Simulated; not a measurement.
# Rb3Co3Sb2, r2SCAN: a self-consistent calculation at fixed positions

Program: an electronic-structure code (development build), plane waves with its own PAW datasets. The cell is a known structure type with other elements put in, at an estimated volume. It was generated, and needn't be a real material.

## Input

Lengths are in Å, energies in eV and positions fractional. Keys for the starting density, mixing and convergence are left out.

```yaml
crystal:
  lattice:
    - [3.114747, 5.394898, 0.0]
    - [-3.114747, 5.394898, 0.0]
    - [-3.114747, 1.798296, 6.990414]
  atoms:
    - { symbol: Rb, position: [0.5, 0.0, 0.5] }
    - { symbol: Rb, position: [0.0813, 0.8374, 0.2439] }
    - { symbol: Rb, position: [0.9187, 0.1626, 0.7561] }
    - { symbol: Co, position: [0.5, 0.5, 0.0] }
    - { symbol: Co, position: [0.0, 0.5, 0.0] }
    - { symbol: Co, position: [0.5, 0.0, 0.0] }
    - { symbol: Sb, position: [0.2471, 0.5058, 0.7413] }
    - { symbol: Sb, position: [0.7529, 0.4942, 0.2587] }
kpoints:
  mp_grid: { grid: [4, 4, 3], shift: [0.0, 0.0, 0.0] }
magnetization:
  spin_polarized: false
scf:
  occupations: { method: fermi_dirac }
  lower_state_search: "off"
hamiltonian:
  pseudopotentials: { kind: paw }
  xc: r2scan
basis:
  ecutwfc: 500
```

## Result

- Free energy: -38223.0900 eV per cell, -4777.8862 eV per atom (its zero depends on the PAW datasets)
- Energy extrapolated to zero smearing: -38222.8752 eV per cell
- Valence electrons: 108
- k-points at the start of the run: 17
- Spin: not polarised

Electrons near each atom are the smooth valence density's integral over a sphere (radii in Å: Rb 1.40, Co 1.39, Sb 1.40). The spheres may overlap, only waves up to 11 Å⁻¹ are summed, and the values aren't ionic charges.

| Atom | Electrons |
|---|---|
| Rb 1 | 7.46 |
| Rb 2 | 7.51 |
| Rb 3 | 7.51 |
| Co 4 | 16.30 |
| Co 5 | 16.30 |
| Co 6 | 16.30 |
| Sb 7 | 13.28 |
| Sb 8 | 13.28 |

Long-wave Fourier components of the smooth valence density, as its integral over the cell times exp(-iG·r), in electrons:

| h k l | d, Å | Re | Im |
|---|---|---|---|
| 0 0 1 | 6.990 | 39.7 | 0.00 |
| 0 1 1 | 5.225 | -9.85 | 0.00 |
| 1 0 0 | 5.225 | -9.85 | 0.00 |
| 1 1 0 | 5.225 | -9.85 | 0.00 |
| 1 0 -1 | 4.797 | -26.0 | 0.00 |
| 0 1 0 | 4.797 | -26.0 | 0.00 |
| 1 1 1 | 4.797 | -26.0 | 0.00 |
| 0 1 2 | 3.760 | 7.51 | 0.00 |
| 1 1 -1 | 3.760 | 7.51 | 0.00 |
| 1 0 1 | 3.760 | 7.51 | 0.00 |
| 0 0 2 | 3.495 | 15.5 | 0.00 |
| 0 1 -1 | 3.311 | -23.8 | 0.00 |
| 1 0 -2 | 3.311 | -23.8 | 0.00 |
| 1 1 2 | 3.311 | -23.8 | 0.00 |

This state isn't known to be the ground state.
